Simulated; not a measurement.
# SbMn2Ce3F6, r2SCAN: a self-consistent calculation at fixed positions

Program: an electronic-structure code (development build), plane waves with its own PAW datasets. The cell is a known structure type with other elements put in, at an estimated volume. It was generated, and needn't be a real material.

## Input

Lengths are in Å, energies in eV and positions fractional. Keys for the starting density, mixing and convergence are left out.

```yaml
crystal:
  lattice:
    - [2.981092, 5.150017, 0.0]
    - [2.981092, -5.150017, 0.0]
    - [2.017749, 0.0, -5.864833]
  atoms:
    - { symbol: Sb, position: [0.0, 0.0, 0.0] }
    - { symbol: Mn, position: [0.6664, 0.3336, 0.0] }
    - { symbol: Mn, position: [0.3336, 0.6664, 0.0] }
    - { symbol: Ce, position: [0.5, 0.5, 0.5] }
    - { symbol: Ce, position: [0.8328, 0.1672, 0.5] }
    - { symbol: Ce, position: [0.1672, 0.8328, 0.5] }
    - { symbol: F, position: [0.6316, 0.943, 0.2094] }
    - { symbol: F, position: [0.057, 0.3684, 0.7906] }
    - { symbol: F, position: [0.3684, 0.057, 0.7906] }
    - { symbol: F, position: [0.943, 0.6316, 0.2094] }
    - { symbol: F, position: [0.7579, 0.7579, 0.8039] }
    - { symbol: F, position: [0.2421, 0.2421, 0.1961] }
kpoints:
  mp_grid: { grid: [4, 4, 3], shift: [0.0, 0.0, 0.5] }
magnetization:
  spin_polarized: false
scf:
  occupations: { method: cold, width: 0.1285 }
  lower_state_search: standard
hamiltonian:
  pseudopotentials: { kind: paw }
  xc: r2scan
basis:
  ecutwfc: 500
```

## Result

- Free energy: -38927.6361 eV per cell, -3243.9697 eV per atom (its zero depends on the PAW datasets)
- Energy extrapolated to zero smearing: -38927.6220 eV per cell
- Valence electrons: 123
- k-points at the start of the run: 17
- Spin: not polarised

Electrons near each atom are the smooth valence density's integral over a sphere (radii in Å: Sb 1.40, Mn 1.40, Ce 1.40, F 0.96). The spheres may overlap, only waves up to 11 Å⁻¹ are summed, and the values aren't ionic charges.

| Atom | Electrons |
|---|---|
| Sb 1 | 13.17 |
| Mn 2 | 14.01 |
| Mn 3 | 14.01 |
| Ce 4 | 9.47 |
| Ce 5 | 9.47 |
| Ce 6 | 9.47 |
| F 7 | 6.76 |
| F 8 | 6.76 |
| F 9 | 6.76 |
| F 10 | 6.76 |
| F 11 | 6.76 |
| F 12 | 6.76 |

Long-wave Fourier components of the smooth valence density, as its integral over the cell times exp(-iG·r), in electrons:

| h k l | d, Å | Re | Im |
|---|---|---|---|
| 0 0 1 | 5.865 | 23.0 | 0.00 |
| 1 -1 0 | 5.150 | 2.18 | 0.00 |
| 0 1 0 | 4.946 | 2.78 | 0.00 |
| 1 0 0 | 4.946 | 2.78 | 0.00 |
| 0 1 1 | 4.460 | 1.19 | 0.00 |
| 1 0 1 | 4.460 | 1.19 | 0.00 |
| 1 -1 1 | 3.870 | 0.45 | 0.00 |
| 1 -1 -1 | 3.870 | 0.45 | 0.00 |
| 0 1 -1 | 3.340 | -1.91 | 0.00 |
| 1 0 -1 | 3.340 | -1.91 | 0.00 |
| 1 1 1 | 2.942 | 16.3 | 0.00 |
| 0 0 2 | 2.932 | 15.6 | 0.00 |
| 1 -2 0 | 2.932 | 12.1 | 0.00 |
| 2 -1 0 | 2.932 | 12.1 | 0.00 |

This state isn't known to be the ground state.
